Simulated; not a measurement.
# Dy2Sb4Ag2, PBE: a self-consistent calculation at fixed positions

Program: an electronic-structure code (development build), plane waves with its own PAW datasets. The cell is strained, with displaced atoms. It was generated, and needn't be a real material.

## Input

Lengths are in Å, energies in eV and positions fractional. Keys for the starting density, mixing and convergence are left out.

```yaml
crystal:
  lattice:
    - [4.232273, -0.024396, 0.0472]
    - [-0.024396, 4.237787, 0.098253]
    - [0.115682, 0.240807, 10.291377]
  atoms:
    - { symbol: Dy, position: [0.224981, 0.16205, 0.260975], spin: 5.0 }
    - { symbol: Dy, position: [0.762672, 0.67515, 0.760368], spin: -5.0 }
    - { symbol: Sb, position: [0.206292, 0.216411, 0.812516], spin: 0.0 }
    - { symbol: Sb, position: [0.724382, 0.749601, 0.193393], spin: 0.0 }
    - { symbol: Ag, position: [0.676021, 0.251065, 0.004597], spin: 0.0 }
    - { symbol: Ag, position: [0.287881, 0.878733, 0.997497], spin: 0.0 }
    - { symbol: Sb, position: [0.798495, 0.220834, 0.481266], spin: 0.0 }
    - { symbol: Sb, position: [0.190015, 0.825768, 0.517968], spin: 0.0 }
kpoints:
  mp_grid: { grid: [4, 4, 2], shift: [0.5, 0.0, 0.0] }
magnetization:
  spin_polarized: true
scf:
  occupations: { method: fermi_dirac, width: 0.0216 }
hamiltonian:
  pseudopotentials: { kind: paw }
  xc: pbe
basis:
  ecutwfc: 420
```

## Result

- Free energy: -62329.7876 eV per cell, -7791.2234 eV per atom (its zero depends on the PAW datasets)
- Energy extrapolated to zero smearing: -62329.7768 eV per cell
- Valence electrons: 138
- k-points at the start of the run: 16
- Spin: collinear
- Total spin moment of the cell: about 0.1 μB

Electrons near each atom are the smooth valence density's integral over a sphere (radii in Å: Dy 1.40, Sb 1.40, Ag 1.40). The spheres may overlap, only waves up to 11 Å⁻¹ are summed, and the values aren't ionic charges. The spin moments are the program's own, from other spheres that don't overlap.

| Atom | Electrons | Spin moment, μB |
|---|---|---|
| Dy 1 | 17.99 | 4.64 |
| Dy 2 | 17.92 | -4.60 |
| Sb 3 | 13.47 | 0.00 |
| Sb 4 | 13.30 | 0.00 |
| Ag 5 | 18.37 | 0.00 |
| Ag 6 | 18.52 | 0.00 |
| Sb 7 | 13.38 | 0.00 |
| Sb 8 | 13.39 | 0.00 |

Long-wave Fourier components of the smooth valence density, as its integral over the cell times exp(-iG·r), in electrons:

| h k l | d, Å | Re | Im |
|---|---|---|---|
| 0 0 1 | 10.281 | 18.6 | -0.50 |
| 0 0 2 | 5.141 | 5.51 | 4.82 |
| 0 1 0 | 4.234 | 21.6 | -4.95 |
| 1 0 0 | 4.231 | 1.94 | -0.53 |
| 0 1 1 | 3.981 | -5.14 | -14.2 |
| 1 0 1 | 3.945 | -23.7 | 3.74 |
| 1 0 -1 | 3.882 | -9.93 | -3.08 |
| 0 1 -1 | 3.852 | 12.3 | 9.68 |
| 0 0 3 | 3.427 | -8.63 | 0.28 |
| 0 1 2 | 3.346 | 29.5 | -4.91 |
| 1 0 2 | 3.304 | 2.97 | 1.80 |
| 1 0 -2 | 3.231 | -16.4 | -4.98 |
| 0 1 -2 | 3.196 | -2.62 | -7.43 |
| 1 -1 0 | 3.011 | 4.29 | -24.6 |

This state isn't known to be the ground state. An open f shell has many self-consistent states, and a run often ends in a higher one.
